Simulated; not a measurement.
# Ir4Si4Lu2, PBEsol +U: a self-consistent calculation at fixed positions

Program: an electronic-structure code (development build), plane waves with its own PAW datasets. The cell is a known structure type with other elements put in, at an estimated volume. It was generated, and needn't be a real material.

## Input

Lengths are in Å, energies in eV and positions fractional. Keys for the starting density, mixing and convergence are left out.

```yaml
crystal:
  lattice:
    - [4.070418, 0.0, 0.0]
    - [0.0, 4.070418, 0.0]
    - [0.0, 0.0, 9.686444]
  atoms:
    - { symbol: Ir, position: [0.0, 0.0, 0.0] }
    - { symbol: Ir, position: [0.5, 0.5, 0.0] }
    - { symbol: Si, position: [0.0, 0.5, 0.86] }
    - { symbol: Si, position: [0.5, 0.0, 0.14] }
    - { symbol: Lu, position: [0.0, 0.5, 0.26] }
    - { symbol: Lu, position: [0.5, 0.0, 0.74] }
    - { symbol: Si, position: [0.0, 0.0, 0.5] }
    - { symbol: Si, position: [0.5, 0.5, 0.5] }
    - { symbol: Ir, position: [0.0, 0.5, 0.63] }
    - { symbol: Ir, position: [0.5, 0.0, 0.37] }
kpoints:
  mp_grid: { grid: [5, 5, 2], shift: [0.0, 0.0, 0.0] }
magnetization:
  spin_polarized: false
scf:
  occupations: { method: fermi_dirac }
  lower_state_search: "off"
hamiltonian:
  pseudopotentials: { kind: paw }
  xc: pbesol
  hubbard:
    projectors: all-electron-ortho-atomic
    sites: [{ species: Ir, l: d, u_eff: 2.71 }]
basis:
  ecutwfc: 420
```

## Result

- Free energy: -78907.2791 eV per cell, -7890.7279 eV per atom (its zero depends on the PAW datasets)
- Energy extrapolated to zero smearing: -78907.2045 eV per cell
- Valence electrons: 134
- k-points at the start of the run: 12
- Spin: not polarised

Electrons near each atom are the smooth valence density's integral over a sphere (radii in Å: Ir 1.40, Si 1.40, Lu 1.40). The spheres may overlap, only waves up to 11 Å⁻¹ are summed, and the values aren't ionic charges.

| Atom | Electrons |
|---|---|
| Ir 1 | 16.26 |
| Ir 2 | 16.26 |
| Si 3 | 4.17 |
| Si 4 | 4.17 |
| Lu 5 | 22.86 |
| Lu 6 | 22.86 |
| Si 7 | 4.00 |
| Si 8 | 4.00 |
| Ir 9 | 16.64 |
| Ir 10 | 16.64 |

Eigenvalues of the Hubbard occupation matrices (for one spin):

- Ir 1 5d: 0.71 0.84 0.84 0.84 0.88
- Ir 2 5d: 0.71 0.84 0.84 0.84 0.88
- Ir 9 5d: 0.77 0.82 0.84 0.84 0.87
- Ir 10 5d: 0.77 0.82 0.84 0.84 0.87

Long-wave Fourier components of the smooth valence density, as the integral over the cell of the density times exp(-iG·r), in electrons:

| h k l | d, Å | Re | Im |
|---|---|---|---|
| 0 0 1 | 9.686 | 4.61 | 0.00 |
| 0 0 2 | 4.843 | -12.2 | 0.00 |
| 0 1 1 | 3.753 | 0.00 | 18.1 |
| 0 1 -1 | 3.753 | 0.00 | -18.1 |
| 1 0 1 | 3.753 | 0.00 | -18.1 |
| 1 0 -1 | 3.753 | 0.00 | 18.1 |
| 0 0 3 | 3.229 | 39.9 | 0.00 |
| 0 1 2 | 3.116 | 0.00 | 14.1 |
| 0 1 -2 | 3.116 | 0.00 | -14.1 |
| 1 0 2 | 3.116 | 0.00 | -14.1 |
| 1 0 -2 | 3.116 | 0.00 | 14.1 |
| 1 1 0 | 2.878 | -33.5 | 0.00 |
| 1 -1 0 | 2.878 | -33.5 | 0.00 |
| 1 1 1 | 2.759 | 30.2 | 0.00 |

This state isn't known to be the ground state.
